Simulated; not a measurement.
# EuF2, HSE06: a self-consistent calculation at fixed positions

Program: an electronic-structure code (development build), plane waves with its own PAW datasets. The cell matches entry 1010395 of the Crystallography Open Database, at 1.035 times its volume per atom.

## Input

Lengths are in Å, energies in eV and positions fractional. Keys for the starting density, mixing and convergence are left out.

```yaml
crystal:
  lattice:
    - [0.0, 2.93114757, 2.93114757]
    - [2.93114757, 0.0, 2.93114757]
    - [2.93114757, 2.93114757, 0.0]
  atoms:
    - { symbol: Eu, position: [0.0, 0.0, 0.0], spin: 7.0 }
    - { symbol: F, position: [0.25, 0.25, 0.25] }
    - { symbol: F, position: [0.75, 0.75, 0.75] }
kpoints:
  mp_grid: { grid: [5, 5, 5], shift: [0, 0, 0] }
magnetization:
  spin_polarized: true
scf:
  occupations: { method: fermi_dirac }
hamiltonian:
  pseudopotentials: { kind: paw }
  xc: hse06
basis:
  ecutwfc: 420
```

## Result

- Free energy: -10391.1834 eV per cell, -3463.7278 eV per atom (its zero depends on the PAW datasets)
- Energy extrapolated to zero smearing: -10391.1834 eV per cell
- Valence electrons: 31
- k-points at the start of the run: 10
- Spin: collinear
- Total spin moment of the cell: about 7.0 μB

Electrons near each atom are the smooth valence density's integral over a sphere (radii in Å: Eu 1.40, F 0.96). The spheres may overlap, only waves up to 11 Å⁻¹ are summed, and the values aren't ionic charges. The spin moments are the program's own, from other spheres that don't overlap.

| Atom | Electrons | Spin moment, μB |
|---|---|---|
| Eu 1 | 14.85 | 6.82 |
| F 2 | 6.76 | 0.00 |
| F 3 | 6.76 | 0.00 |

Long-wave Fourier components of the smooth valence density, as its integral over the cell times exp(-iG·r), in electrons:

| h k l | d, Å | Re | Im |
|---|---|---|---|
| 0 0 1 | 3.385 | 10.9 | 0.00 |
| 0 1 0 | 3.385 | 10.9 | 0.00 |
| 1 0 0 | 3.385 | 10.9 | 0.00 |
| 1 1 1 | 3.385 | 10.9 | 0.00 |
| 0 1 1 | 2.931 | -1.34 | 0.00 |
| 1 0 1 | 2.931 | -1.34 | 0.00 |
| 1 1 0 | 2.931 | -1.34 | 0.00 |
| 0 1 -1 | 2.073 | 14.8 | 0.00 |
| 1 0 -1 | 2.073 | 14.8 | 0.00 |
| 1 1 2 | 2.073 | 14.8 | 0.00 |
| 1 -1 0 | 2.073 | 14.8 | 0.00 |
| 1 2 1 | 2.073 | 14.8 | 0.00 |
| 2 1 1 | 2.073 | 14.8 | 0.00 |
| 0 1 2 | 1.768 | 4.90 | 0.00 |

This state isn't known to be the ground state.
